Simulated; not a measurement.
# Ag4Sb2, r2SCAN: a self-consistent calculation at fixed positions

Program: an electronic-structure code (development build), plane waves with its own PAW datasets. The cell is a known structure type with other elements put in, then strained and with its atoms displaced. It was generated, and needn't be a real material.

## Input

Lengths are in Å, energies in eV and positions fractional. Keys for the starting density, mixing and convergence are left out.

```yaml
crystal:
  lattice:
    - [2.429618, 4.173925, -0.011416]
    - [-2.359461, 4.13342, 0.007241]
    - [-0.022734, -0.002937, 5.70706]
  atoms:
    - { symbol: Ag, position: [0.283352, 0.337958, 0.286803] }
    - { symbol: Ag, position: [0.675416, 0.645781, 0.749833] }
    - { symbol: Ag, position: [0.994446, 0.987033, 0.993781] }
    - { symbol: Ag, position: [0.986028, 0.018494, 0.512653] }
    - { symbol: Sb, position: [0.366213, 0.327158, 0.744717] }
    - { symbol: Sb, position: [0.69785, 0.674774, 0.273222] }
kpoints:
  mp_grid: { grid: [4, 5, 3], shift: [0.5, 0.0, 0.5] }
magnetization:
  spin_polarized: false
scf:
  occupations: { method: fermi_dirac }
  lower_state_search: "off"
hamiltonian:
  pseudopotentials: { kind: paw }
  xc: r2scan
basis:
  ecutwfc: 500
```

## Result

- Free energy: -43412.0563 eV per cell, -7235.3427 eV per atom (its zero depends on the PAW datasets)
- Energy extrapolated to zero smearing: -43412.0198 eV per cell
- Valence electrons: 106
- k-points at the start of the run: 30
- Spin: not polarised

Electrons near each atom are the smooth valence density's integral over a sphere (radii in Å: Ag 1.40, Sb 1.40). The spheres may overlap, only waves up to 11 Å⁻¹ are summed, and the values aren't ionic charges.

| Atom | Electrons |
|---|---|
| Ag 1 | 18.31 |
| Ag 2 | 18.24 |
| Ag 3 | 18.04 |
| Ag 4 | 18.11 |
| Sb 5 | 13.24 |
| Sb 6 | 13.27 |

Long-wave Fourier components of the smooth valence density, as its integral over the cell times exp(-iG·r), in electrons:

| h k l | d, Å | Re | Im |
|---|---|---|---|
| 0 0 1 | 5.707 | -6.07 | 2.57 |
| 1 0 0 | 4.179 | 9.32 | 2.80 |
| 1 1 0 | 4.153 | 1.13 | 0.55 |
| 0 1 0 | 4.119 | 2.79 | -1.32 |
| 1 0 -1 | 3.384 | 10.4 | 6.43 |
| 1 0 1 | 3.360 | -7.51 | -3.94 |
| 1 1 -1 | 3.360 | -2.10 | -8.09 |
| 1 1 1 | 3.357 | 8.72 | 9.16 |
| 0 1 1 | 3.350 | -2.33 | 4.48 |
| 0 1 -1 | 3.330 | 7.37 | 4.21 |
| 0 0 2 | 2.853 | -15.5 | 6.32 |
| 2 1 0 | 2.415 | 53.1 | 2.72 |
| 1 -1 0 | 2.394 | 54.5 | 0.48 |
| 1 2 0 | 2.380 | 54.2 | 2.33 |

This state isn't known to be the ground state.
